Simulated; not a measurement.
# AgLa, PBE: a self-consistent calculation at fixed positions

Program: an electronic-structure code (development build), plane waves with its own PAW datasets. The cell is a known structure type with other elements put in, then strained and with its atoms displaced. It was generated, and needn't be a real material.

## Input

Lengths are in Å, energies in eV and positions fractional. Keys for the starting density, mixing and convergence are left out.

```yaml
crystal:
  lattice:
    - [3.781797, 0.01068, 0.012732]
    - [0.01068, 3.816504, 0.032321]
    - [0.012883, 0.032705, 3.891371]
  atoms:
    - { symbol: Ag, position: [0.982995, 0.918933, 0.925799] }
    - { symbol: La, position: [0.549785, 0.486238, 0.490702] }
kpoints:
  mp_grid: { grid: [5, 5, 5], shift: [0.0, 0.0, 0.0] }
magnetization:
  spin_polarized: false
scf:
  occupations: { method: fermi_dirac }
  lower_state_search: "off"
hamiltonian:
  pseudopotentials: { kind: paw }
  xc: pbe
basis:
  ecutwfc: 420
```

## Result

- Free energy: -13840.9944 eV per cell, -6920.4972 eV per atom (its zero depends on the PAW datasets)
- Energy extrapolated to zero smearing: -13840.9520 eV per cell
- Valence electrons: 30
- k-points at the start of the run: 63
- Spin: not polarised

Electrons near each atom are the smooth valence density's integral over a sphere (radii in Å: Ag 1.40, La 1.40). The spheres may overlap, only waves up to 11 Å⁻¹ are summed, and the values aren't ionic charges.

| Atom | Electrons |
|---|---|
| Ag 1 | 18.11 |
| La 2 | 8.20 |

Long-wave Fourier components of the smooth valence density, as its integral over the cell times exp(-iG·r), in electrons:

| h k l | d, Å | Re | Im |
|---|---|---|---|
| 0 0 1 | 3.891 | 7.48 | 6.33 |
| 0 1 0 | 3.816 | 7.21 | 6.68 |
| 1 0 0 | 3.782 | 9.24 | 3.28 |
| 0 1 1 | 2.748 | 9.90 | 10.2 |
| 1 0 1 | 2.721 | 13.0 | 5.50 |
| 1 0 -1 | 2.703 | 13.9 | -5.26 |
| 0 1 -1 | 2.702 | 14.8 | 0.59 |
| 1 1 0 | 2.694 | 12.6 | 5.96 |
| 1 -1 0 | 2.679 | 13.5 | -5.75 |
| 1 1 1 | 2.232 | 2.30 | 8.74 |
| 1 -1 -1 | 2.214 | 4.19 | -6.26 |
| 1 -1 1 | 2.199 | 7.38 | 1.28 |
| 1 1 -1 | 2.198 | 7.25 | 1.97 |
| 0 0 2 | 1.945 | 5.98 | 6.58 |

This state isn't known to be the ground state.
